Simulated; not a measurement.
# SbS4Cu3, r2SCAN +U: a self-consistent calculation at fixed positions

Program: an electronic-structure code (development build), plane waves with its own PAW datasets. The cell matches entry 1538022 of the Crystallography Open Database, at 1.044 times its volume per atom.

## Input

Lengths are in Å, energies in eV and positions fractional. Keys for the starting density, mixing and convergence are left out.

```yaml
crystal:
  lattice:
    - [-2.72872925, 2.72872925, 5.4574585]
    - [2.72872925, -2.72872925, 5.4574585]
    - [2.72872925, 2.72872925, -5.4574585]
  atoms:
    - { symbol: Sb, position: [0.0, 0.0, 0.0] }
    - { symbol: S, position: [0.375, 0.375, 0.5] }
    - { symbol: S, position: [0.625, 0.125, 0.0] }
    - { symbol: S, position: [0.875, 0.875, 0.5] }
    - { symbol: S, position: [0.125, 0.625, 0.0] }
    - { symbol: Cu, position: [0.75, 0.25, 0.5] }
    - { symbol: Cu, position: [0.25, 0.75, 0.5] }
    - { symbol: Cu, position: [0.5, 0.5, 0.0] }
kpoints:
  mp_grid: { grid: [4, 4, 5], shift: [0.5, 0.5, 0.0] }
magnetization:
  spin_polarized: true
scf:
  occupations: { method: methfessel_paxton, width: 0.0564 }
hamiltonian:
  pseudopotentials: { kind: paw }
  xc: r2scan
  hubbard:
    projectors: all-electron-ortho-atomic
    sites: [{ species: Cu, l: d, u_eff: 1.27 }]
basis:
  ecutwfc: 500
```

## Result

- Free energy: -30017.9686 eV per cell, -3752.2461 eV per atom (its zero depends on the PAW datasets)
- Energy extrapolated to zero smearing: -30017.9686 eV per cell
- Valence electrons: 96
- k-points at the start of the run: 26
- Spin: collinear, with every site's spin moment under 0.01 μB

Electrons near each atom are the smooth valence density's integral over a sphere (radii in Å: Sb 1.40, S 1.32, Cu 1.40). The spheres may overlap, only waves up to 11 Å⁻¹ are summed, and the values aren't ionic charges.

| Atom | Electrons |
|---|---|
| Sb 1 | 13.29 |
| S 2 | 5.45 |
| S 3 | 5.45 |
| S 4 | 5.45 |
| S 5 | 5.45 |
| Cu 6 | 18.64 |
| Cu 7 | 18.64 |
| Cu 8 | 18.63 |

Long-wave Fourier components of the smooth valence density, as its integral over the cell times exp(-iG·r), in electrons:

| h k l | d, Å | Re | Im |
|---|---|---|---|
| 1 1 -1 | 5.457 | -5.09 | 0.00 |
| 0 1 0 | 4.881 | -5.29 | 0.00 |
| 0 1 -1 | 4.881 | -5.29 | 0.00 |
| 1 0 0 | 4.881 | -5.29 | 0.00 |
| 1 0 -1 | 4.881 | -5.29 | 0.00 |
| 0 0 1 | 3.859 | -5.73 | 0.00 |
| 1 -1 0 | 3.859 | -5.73 | 0.00 |
| 0 2 -1 | 3.151 | 53.8 | -11.3 |
| 1 1 0 | 3.151 | 53.8 | 11.3 |
| 1 1 -2 | 3.151 | 53.8 | 11.3 |
| 2 0 -1 | 3.151 | 53.8 | -11.3 |
| 1 2 -2 | 3.027 | -5.96 | 0.00 |
| 1 2 -1 | 3.027 | -5.96 | 0.00 |
| 2 1 -2 | 3.027 | -5.96 | 0.00 |

This state isn't known to be the ground state.
